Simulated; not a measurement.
# N2SbLa2, r2SCAN: a self-consistent calculation at fixed positions

Program: an electronic-structure code (development build), plane waves with its own PAW datasets. The cell is a known structure type with other elements put in, then strained and with its atoms displaced. It was generated, and needn't be a real material.

## Input

Lengths are in Å, energies in eV and positions fractional. Keys for the starting density, mixing and convergence are left out.

```yaml
crystal:
  lattice:
    - [-0.004921, 4.167864, -0.021162]
    - [4.115001, -0.004921, 0.00296]
    - [2.050351, 2.114997, -6.718321]
  atoms:
    - { symbol: "N", position: [0.267998, 0.72372, 0.508665] }
    - { symbol: "N", position: [0.757117, 0.267421, 0.487081] }
    - { symbol: Sb, position: [0.011749, 0.0164, 0.969494] }
    - { symbol: La, position: [0.349403, 0.352194, 0.318159] }
    - { symbol: La, position: [0.664341, 0.662269, 0.679786] }
kpoints:
  mp_grid: { grid: [5, 5, 3], shift: [0.5, 0.5, 0.0] }
magnetization:
  spin_polarized: false
scf:
  occupations: { method: fermi_dirac }
  lower_state_search: "off"
hamiltonian:
  pseudopotentials: { kind: paw }
  xc: r2scan
basis:
  ecutwfc: 500
```

## Result

- Free energy: -19802.4243 eV per cell, -3960.4849 eV per atom (its zero depends on the PAW datasets)
- Energy extrapolated to zero smearing: -19802.3507 eV per cell
- Valence electrons: 47
- k-points at the start of the run: 38
- Spin: not polarised

Electrons near each atom are the smooth valence density's integral over a sphere (radii in Å: N 1.02, Sb 1.40, La 1.40). The spheres may overlap, only waves up to 11 Å⁻¹ are summed, and the values aren't ionic charges.

| Atom | Electrons |
|---|---|
| N 1 | 4.78 |
| N 2 | 4.77 |
| Sb 3 | 13.00 |
| La 4 | 8.36 |
| La 5 | 8.36 |

Long-wave Fourier components of the smooth valence density, as its integral over the cell times exp(-iG·r), in electrons:

| h k l | d, Å | Re | Im |
|---|---|---|---|
| 0 0 1 | 6.709 | -3.91 | 2.36 |
| 1 0 1 | 3.991 | 5.40 | 1.44 |
| 1 0 0 | 3.969 | 4.04 | -0.48 |
| 0 1 0 | 3.936 | 3.01 | -0.84 |
| 0 1 1 | 3.933 | 5.30 | 1.20 |
| 0 0 2 | 3.354 | 10.3 | 3.74 |
| 1 0 2 | 3.064 | 15.7 | 2.54 |
| 1 0 -1 | 3.034 | 16.5 | -2.71 |
| 0 1 -1 | 3.030 | 18.1 | -2.99 |
| 0 1 2 | 3.026 | 16.7 | 2.20 |
| 1 -1 0 | 2.932 | 9.65 | 0.99 |
| 1 1 1 | 2.925 | 9.46 | -0.24 |
| 1 -1 1 | 2.694 | 11.2 | 1.15 |
| 1 1 2 | 2.687 | 11.1 | 1.71 |

This state isn't known to be the ground state.
